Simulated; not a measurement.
# La6Sb2O6, PBE: a self-consistent calculation at fixed positions

Program: an electronic-structure code (development build), plane waves with its own PAW datasets. The cell is disordered. It was generated, and needn't be a real material.

## Input

Lengths are in Å, energies in eV and positions fractional. Keys for the starting density, mixing and convergence are left out.

```yaml
crystal:
  lattice:
    - [5.703695, 0.561267, 0.118178]
    - [0.495395, 6.705198, -1.199534]
    - [0.777944, -0.138202, 8.714461]
  atoms:
    - { symbol: La, position: [0.565434, 0.943214, 0.736429] }
    - { symbol: La, position: [0.917385, 0.279711, 0.897968] }
    - { symbol: La, position: [0.800892, 0.86101, 0.083071] }
    - { symbol: La, position: [0.034708, 0.524493, 0.579374] }
    - { symbol: La, position: [0.455392, 0.349896, 0.235241] }
    - { symbol: La, position: [0.360803, 0.565894, 0.905572] }
    - { symbol: Sb, position: [0.144252, 0.950036, 0.540696] }
    - { symbol: Sb, position: [0.273719, 0.883623, 0.226217] }
    - { symbol: O, position: [0.608235, 0.365803, 0.601867] }
    - { symbol: O, position: [0.590444, 0.709284, 0.313276] }
    - { symbol: O, position: [0.772875, 0.064816, 0.490905] }
    - { symbol: O, position: [0.242171, 0.062617, 0.031477] }
    - { symbol: O, position: [0.842337, 0.78828, 0.403429] }
    - { symbol: O, position: [0.124602, 0.899681, 0.84817] }
kpoints:
  mp_grid: { grid: [3, 3, 2], shift: [0.5, 0.5, 0.5] }
magnetization:
  spin_polarized: false
scf:
  occupations: { method: cold, width: 0.0226 }
  lower_state_search: "off"
hamiltonian:
  pseudopotentials: { kind: paw }
  xc: pbe
basis:
  ecutwfc: 420
```

## Result

- Free energy: -53868.2118 eV per cell, -3847.7294 eV per atom (its zero depends on the PAW datasets)
- Energy extrapolated to zero smearing: -53868.2111 eV per cell
- Valence electrons: 132
- k-points at the start of the run: 9
- Spin: not polarised

Electrons near each atom are the smooth valence density's integral over a sphere (radii in Å: La 1.40, Sb 1.40, O 0.95). The spheres may overlap, only waves up to 11 Å⁻¹ are summed, and the values aren't ionic charges.

| Atom | Electrons |
|---|---|
| La 1 | 8.20 |
| La 2 | 8.28 |
| La 3 | 8.26 |
| La 4 | 8.19 |
| La 5 | 8.17 |
| La 6 | 8.31 |
| Sb 7 | 13.17 |
| Sb 8 | 13.25 |
| O 9 | 5.37 |
| O 10 | 5.47 |
| O 11 | 5.39 |
| O 12 | 5.48 |
| O 13 | 5.39 |
| O 14 | 5.50 |

Long-wave Fourier components of the smooth valence density, as its integral over the cell times exp(-iG·r), in electrons:

| h k l | d, Å | Re | Im |
|---|---|---|---|
| 0 0 1 | 8.514 | -4.24 | -1.30 |
| 0 1 0 | 6.592 | 24.0 | 17.5 |
| 0 1 -1 | 5.824 | -13.2 | 0.95 |
| 1 0 0 | 5.597 | 2.02 | -10.6 |
| 1 0 1 | 5.015 | -9.56 | 2.67 |
| 0 1 1 | 4.760 | 8.55 | -8.23 |
| 1 1 0 | 4.730 | 16.4 | -6.19 |
| 1 0 -1 | 4.399 | -2.21 | -18.0 |
| 0 0 2 | 4.257 | 5.46 | -2.90 |
| 1 1 -1 | 4.184 | 0.64 | -8.29 |
| 1 1 1 | 4.087 | -2.70 | -3.87 |
| 0 1 -2 | 3.967 | 7.59 | -1.04 |
| 1 -1 0 | 3.917 | 3.56 | -12.3 |
| 1 -1 1 | 3.902 | -5.32 | -2.34 |

This state isn't known to be the ground state.
